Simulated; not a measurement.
# C2Ge2Ti2, a composed functional: a self-consistent calculation at fixed positions

Program: an electronic-structure code (development build), plane waves with its own PAW datasets. The cell is a known structure type with other elements put in, at an estimated volume. It was generated, and needn't be a real material.

## Input

Lengths are in Å, energies in eV and positions fractional. Keys for the starting density, mixing and convergence are left out.

```yaml
crystal:
  lattice:
    - [0.0, 3.496897, 0.0]
    - [3.496897, 0.0, 0.0]
    - [1.748448, 1.748448, -6.652874]
  atoms:
    - { symbol: C, position: [0.3252, 0.3252, 0.3496] }
    - { symbol: C, position: [0.6748, 0.6748, 0.6504] }
    - { symbol: Ge, position: [0.1214, 0.1214, 0.7572] }
    - { symbol: Ge, position: [0.8786, 0.8786, 0.2428] }
    - { symbol: Ti, position: [0.0, 0.5, 0.0] }
    - { symbol: Ti, position: [0.5, 0.0, 0.0] }
kpoints:
  mp_grid: { grid: [5, 5, 3], shift: [0.5, 0.5, 0.5] }
magnetization:
  spin_polarized: false
scf:
  occupations: { method: gaussian, width: 0.2312 }
  lower_state_search: "off"
hamiltonian:
  pseudopotentials: { kind: paw }
  xc: { exchange: r2scan, correlation: pbesol }
basis:
  ecutwfc: 500
```

## Result

- Free energy: -14125.8084 eV per cell, -2354.3014 eV per atom (its zero depends on the PAW datasets)
- Energy extrapolated to zero smearing: -14125.7870 eV per cell
- Valence electrons: 60
- k-points at the start of the run: 24
- Spin: not polarised

Electrons near each atom are the smooth valence density's integral over a sphere (radii in Å: C 1.06, Ge 1.40, Ti 1.40). The spheres may overlap, only waves up to 11 Å⁻¹ are summed, and the values aren't ionic charges.

| Atom | Electrons |
|---|---|
| C 1 | 3.17 |
| C 2 | 3.17 |
| Ge 3 | 13.31 |
| Ge 4 | 13.31 |
| Ti 5 | 11.78 |
| Ti 6 | 11.78 |

Long-wave Fourier components of the smooth valence density, as its integral over the cell times exp(-iG·r), in electrons:

| h k l | d, Å | Re | Im |
|---|---|---|---|
| 0 0 1 | 6.653 | 18.3 | 0.00 |
| 0 1 0 | 3.382 | 12.6 | 0.00 |
| 0 1 1 | 3.382 | 12.6 | 0.00 |
| 1 0 0 | 3.382 | 12.6 | 0.00 |
| 1 0 1 | 3.382 | 12.6 | 0.00 |
| 0 0 2 | 3.326 | -5.73 | 0.00 |
| 0 1 -1 | 2.746 | -7.92 | 0.00 |
| 0 1 2 | 2.746 | -7.92 | 0.00 |
| 1 0 2 | 2.746 | -7.92 | 0.00 |
| 1 0 -1 | 2.746 | -7.92 | 0.00 |
| 1 1 1 | 2.473 | 8.14 | 0.00 |
| 1 -1 0 | 2.473 | 8.14 | 0.00 |
| 1 1 0 | 2.318 | -12.4 | 0.00 |
| 1 1 2 | 2.318 | -12.4 | 0.00 |

This state isn't known to be the ground state.
